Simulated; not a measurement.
# Bi2Cl3Cu2S2, r2SCAN: a self-consistent calculation at fixed positions

Program: an electronic-structure code (development build), plane waves with its own PAW datasets. The cell is a crystal's, with a point defect. It was generated, and needn't be a real material.

## Input

Lengths are in Å, energies in eV and positions fractional. Keys for the starting density, mixing and convergence are left out.

```yaml
crystal:
  lattice:
    - [3.967292, -0.003639, 0.001848]
    - [1.989508, -6.322135, 0.061511]
    - [-0.004002, 0.081475, -8.53175]
  atoms:
    - { symbol: Bi, position: [0.337941, 0.387955, 0.763041] }
    - { symbol: Bi, position: [0.719825, 0.605837, 0.25148] }
    - { symbol: Cl, position: [0.364711, 0.288336, 0.45683] }
    - { symbol: Cl, position: [0.638917, 0.688835, 0.950861] }
    - { symbol: Cl, position: [0.379094, 0.306591, 0.049576] }
    - { symbol: Cu, position: [0.02427, 0.984322, 0.531037] }
    - { symbol: Cu, position: [0.003497, 0.007716, 0.98741] }
    - { symbol: S, position: [0.896436, 0.109533, 0.747063] }
    - { symbol: S, position: [0.081325, 0.867467, 0.250887] }
kpoints:
  mp_grid: { grid: [5, 3, 2], shift: [0.0, 0.5, 0.0] }
magnetization:
  spin_polarized: false
scf:
  occupations: { method: cold, width: 0.1069 }
  lower_state_search: "off"
hamiltonian:
  pseudopotentials: { kind: paw }
  xc: r2scan
total_charge: 1
basis:
  ecutwfc: 500
```

## Result

- Free energy: -43158.2312 eV per cell, -4795.3590 eV per atom (its zero depends on the PAW datasets)
- Energy extrapolated to zero smearing: -43158.2312 eV per cell
- Valence electrons: 100
- k-points at the start of the run: 16
- Spin: not polarised

Electrons near each atom are the smooth valence density's integral over a sphere (radii in Å: Bi 1.40, Cl 1.28, Cu 1.40, S 1.32). The spheres may overlap, only waves up to 11 Å⁻¹ are summed, and the values aren't ionic charges.

| Atom | Electrons |
|---|---|
| Bi 1 | 12.68 |
| Bi 2 | 12.55 |
| Cl 3 | 6.19 |
| Cl 4 | 6.19 |
| Cl 5 | 6.24 |
| Cu 6 | 18.51 |
| Cu 7 | 18.36 |
| S 8 | 5.70 |
| S 9 | 5.33 |

Long-wave Fourier components of the smooth valence density, as its integral over the cell times exp(-iG·r), in electrons:

| h k l | d, Å | Re | Im |
|---|---|---|---|
| 0 0 1 | 8.531 | 7.22 | 3.19 |
| 0 1 0 | 6.319 | 17.4 | -4.99 |
| 0 1 -1 | 5.125 | -18.7 | -3.64 |
| 0 1 1 | 5.032 | 12.8 | 7.84 |
| 0 0 2 | 4.265 | 15.2 | 0.75 |
| 1 1 0 | 3.787 | 26.4 | 4.03 |
| 1 0 0 | 3.783 | 21.6 | -4.23 |
| 0 1 -2 | 3.567 | 36.6 | 2.24 |
| 0 1 2 | 3.504 | 34.3 | -8.48 |
| 1 1 -1 | 3.470 | 11.2 | -10.4 |
| 1 0 1 | 3.465 | 7.79 | 6.44 |
| 1 1 1 | 3.453 | -13.2 | 4.96 |
| 1 0 -1 | 3.452 | -13.3 | 2.72 |
| 0 2 0 | 3.160 | 24.1 | 3.23 |

This state isn't known to be the ground state.
